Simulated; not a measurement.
# La2Co2Ga3Se2, a composed functional: a self-consistent calculation at fixed positions

Program: an electronic-structure code (development build), plane waves with its own PAW datasets. The cell is a known structure type with other elements put in, at an estimated volume. It was generated, and needn't be a real material.

## Input

Lengths are in Å, energies in eV and positions fractional. Keys for the starting density, mixing and convergence are left out.

```yaml
crystal:
  lattice:
    - [0.0, 4.368212, 0.0]
    - [4.368212, 0.0, 0.0]
    - [2.184106, 2.184106, -9.887628]
  atoms:
    - { symbol: La, position: [0.68344, 0.68344, 0.63312] }
    - { symbol: La, position: [0.31656, 0.31656, 0.36688] }
    - { symbol: Co, position: [0.0, 0.5, 0.0] }
    - { symbol: Co, position: [0.5, 0.0, 0.0] }
    - { symbol: Ga, position: [0.25, 0.75, 0.5] }
    - { symbol: Ga, position: [0.75, 0.25, 0.5] }
    - { symbol: Ga, position: [0.5, 0.5, 0.0] }
    - { symbol: Se, position: [0.09516, 0.09516, 0.80968] }
    - { symbol: Se, position: [0.90484, 0.90484, 0.19032] }
kpoints:
  mp_grid: { grid: [3, 3, 1], shift: [0, 0, 0] }
magnetization:
  spin_polarized: false
scf:
  occupations: { method: methfessel_paxton, width: 0.0602 }
hamiltonian:
  pseudopotentials: { kind: paw }
  xc: { exchange: pbe, correlation: pbe, exx: { coeff: 0.226 } }
basis:
  ecutwfc: 420
```

## Result

The hybrid ran on the mesh above. Its free energy and density were then corrected to a 4×4×2 mesh, by adding the change that a PBE run showed between the two meshes.

- Free energy: -45039.9260 eV per cell, -5004.4362 eV per atom (its zero depends on the PAW datasets)
- Valence electrons: 127
- k-points at the start of the run: 4
- Spin: not polarised

Electrons near each atom are the smooth valence density's integral over a sphere (radii in Å: La 1.40, Co 1.39, Ga 1.40, Se 1.40). The spheres may overlap, only waves up to 11 Å⁻¹ are summed, and the values aren't ionic charges.

| Atom | Electrons |
|---|---|
| La 1 | 8.61 |
| La 2 | 8.61 |
| Co 3 | 16.56 |
| Co 4 | 16.56 |
| Ga 5 | 12.68 |
| Ga 6 | 12.68 |
| Ga 7 | 12.68 |
| Se 8 | 14.74 |
| Se 9 | 14.74 |

Long-wave Fourier components of the smooth valence density, as its integral over the cell times exp(-iG·r), in electrons:

| h k l | d, Å | Re | Im |
|---|---|---|---|
| 0 0 1 | 9.888 | 18.4 | 0.00 |
| 0 0 2 | 4.944 | 42.5 | 0.00 |
| 0 1 0 | 4.265 | 5.75 | 0.00 |
| 0 1 1 | 4.265 | 5.76 | 0.00 |
| 1 0 0 | 4.265 | 5.75 | 0.00 |
| 1 0 1 | 4.265 | 5.76 | 0.00 |
| 0 1 2 | 3.641 | -5.34 | 0.00 |
| 0 1 -1 | 3.641 | -5.34 | 0.00 |
| 1 0 2 | 3.641 | -5.34 | 0.00 |
| 1 0 -1 | 3.641 | -5.34 | 0.00 |
| 0 0 3 | 3.296 | 3.53 | 0.00 |
| 1 1 1 | 3.089 | -4.51 | 0.00 |
| 1 -1 0 | 3.089 | -4.52 | 0.00 |
| 1 1 0 | 2.948 | 4.55 | 0.00 |

This state isn't known to be the ground state.
